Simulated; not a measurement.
# Ni2Si2, PBE0: a self-consistent calculation at fixed positions

Program: an electronic-structure code (development build), plane waves with its own PAW datasets. The cell is strained, with displaced atoms. It was generated, and needn't be a real material.

## Input

Lengths are in Å, energies in eV and positions fractional. Keys for the starting density, mixing and convergence are left out.

```yaml
crystal:
  lattice:
    - [3.384617, -0.075759, -0.018215]
    - [-0.070045, 3.016429, 0.014103]
    - [-0.02614, 0.021889, 4.684093]
  atoms:
    - { symbol: Ni, position: [0.247153, 0.283232, 0.348864], spin: 2.0 }
    - { symbol: Ni, position: [0.746283, 0.740608, 0.661279], spin: 2.0 }
    - { symbol: Si, position: [0.243781, 0.23723, 0.840467], spin: 0.0 }
    - { symbol: Si, position: [0.77543, 0.749575, 0.171796], spin: 0.0 }
kpoints:
  mp_grid: { grid: [3, 4, 2], shift: [0, 0, 0] }
magnetization:
  spin_polarized: true
scf:
  occupations: { method: fermi_dirac }
hamiltonian:
  pseudopotentials: { kind: paw }
  xc: pbe0
basis:
  ecutwfc: 420
```

## Result

The hybrid ran on the mesh above. Its free energy and density were then corrected to a 5×6×4 mesh, by adding the change that a PBE run showed between the two meshes.

- Free energy: -12950.2948 eV per cell, -3237.5737 eV per atom (its zero depends on the PAW datasets)
- Valence electrons: 44
- k-points at the start of the run: 14
- Spin: collinear, with every site's spin moment under 0.01 μB

Electrons near each atom are the smooth valence density's integral over a sphere (radii in Å: Ni 1.38, Si 1.40). The spheres may overlap, only waves up to 11 Å⁻¹ are summed, and the values aren't ionic charges.

| Atom | Electrons |
|---|---|
| Ni 1 | 18.19 |
| Ni 2 | 18.17 |
| Si 3 | 3.67 |
| Si 4 | 3.69 |

Long-wave Fourier components of the smooth valence density, as its integral over the cell times exp(-iG·r), in electrons:

| h k l | d, Å | Re | Im |
|---|---|---|---|
| 0 0 1 | 4.684 | -15.3 | 0.47 |
| 1 0 0 | 3.382 | 0.23 | -0.02 |
| 0 1 0 | 3.014 | -3.59 | 0.28 |
| 1 0 -1 | 2.756 | 20.6 | 1.19 |
| 1 0 1 | 2.728 | -20.3 | 0.09 |
| 0 1 1 | 2.545 | -17.7 | 2.02 |
| 0 1 -1 | 2.524 | 21.5 | -1.05 |
| 0 0 2 | 2.342 | -9.45 | 0.61 |
| 1 -1 0 | 2.303 | 23.7 | 2.16 |
| 1 1 0 | 2.201 | -22.8 | 1.22 |
| 1 -1 -1 | 2.078 | -14.0 | -1.82 |
| 1 -1 1 | 2.055 | -9.34 | -0.61 |
| 1 1 -1 | 1.992 | 9.10 | -0.21 |
| 1 1 1 | 1.992 | 13.8 | -1.18 |

This state isn't known to be the ground state.
